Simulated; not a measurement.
# Ru2CdSnS4, r2SCAN: a self-consistent calculation at fixed positions

Program: an electronic-structure code (development build), plane waves with its own PAW datasets. The cell is a known structure type with other elements put in, then strained and with its atoms displaced. It was generated, and needn't be a real material.

## Input

Lengths are in Å, energies in eV and positions fractional. Keys for the starting density, mixing and convergence are left out.

```yaml
crystal:
  lattice:
    - [0.007444, 5.648809, -0.043111]
    - [5.544637, 0.007444, 0.01562]
    - [2.760447, 2.871163, -5.515348]
  atoms:
    - { symbol: Ru, position: [0.985554, 0.985349, 0.018324] }
    - { symbol: Ru, position: [0.763683, 0.2266, 0.508245] }
    - { symbol: Cd, position: [0.242834, 0.745024, 0.497743] }
    - { symbol: Sn, position: [0.504826, 0.511477, 0.965259] }
    - { symbol: S, position: [0.378963, 0.929313, 0.725607] }
    - { symbol: S, position: [0.120484, 0.118623, 0.243441] }
    - { symbol: S, position: [0.881227, 0.375418, 0.730707] }
    - { symbol: S, position: [0.63216, 0.668435, 0.24863] }
kpoints:
  mp_grid: { grid: [4, 4, 3], shift: [0.5, 0.5, 0.0] }
magnetization:
  spin_polarized: false
scf:
  occupations: { method: fermi_dirac, width: 0.0364 }
  lower_state_search: "off"
hamiltonian:
  pseudopotentials: { kind: paw }
  xc: r2scan
basis:
  ecutwfc: 500
```

## Result

- Free energy: -29710.9492 eV per cell, -3713.8686 eV per atom (its zero depends on the PAW datasets)
- Energy extrapolated to zero smearing: -29710.9369 eV per cell
- Valence electrons: 90
- k-points at the start of the run: 24
- Spin: not polarised

Electrons near each atom are the smooth valence density's integral over a sphere (radii in Å: Ru 1.40, Cd 1.40, Sn 1.40, S 1.32). The spheres may overlap, only waves up to 11 Å⁻¹ are summed, and the values aren't ionic charges.

| Atom | Electrons |
|---|---|
| Ru 1 | 15.26 |
| Ru 2 | 15.21 |
| Cd 3 | 19.05 |
| Sn 4 | 12.27 |
| S 5 | 5.58 |
| S 6 | 5.59 |
| S 7 | 5.60 |
| S 8 | 5.59 |

Long-wave Fourier components of the smooth valence density, as its integral over the cell times exp(-iG·r), in electrons:

| h k l | d, Å | Re | Im |
|---|---|---|---|
| 0 0 1 | 5.501 | -7.36 | 1.25 |
| 1 0 1 | 5.057 | -0.05 | 1.36 |
| 1 0 0 | 4.994 | 4.21 | -2.11 |
| 0 1 0 | 4.963 | 5.42 | 5.62 |
| 0 1 1 | 4.940 | 3.67 | -5.97 |
| 1 1 1 | 3.962 | -5.70 | 0.64 |
| 1 -1 0 | 3.951 | -5.39 | 2.70 |
| 1 -1 1 | 3.232 | 44.7 | -12.8 |
| 1 1 2 | 3.225 | 42.6 | 14.8 |
| 1 1 0 | 3.205 | 40.9 | -8.54 |
| 1 -1 -1 | 3.187 | 41.9 | 9.22 |
| 1 0 2 | 3.098 | 4.63 | -8.83 |
| 0 1 -1 | 3.067 | -1.36 | 0.58 |
| 1 0 -1 | 3.054 | 0.90 | 7.92 |

This state isn't known to be the ground state.
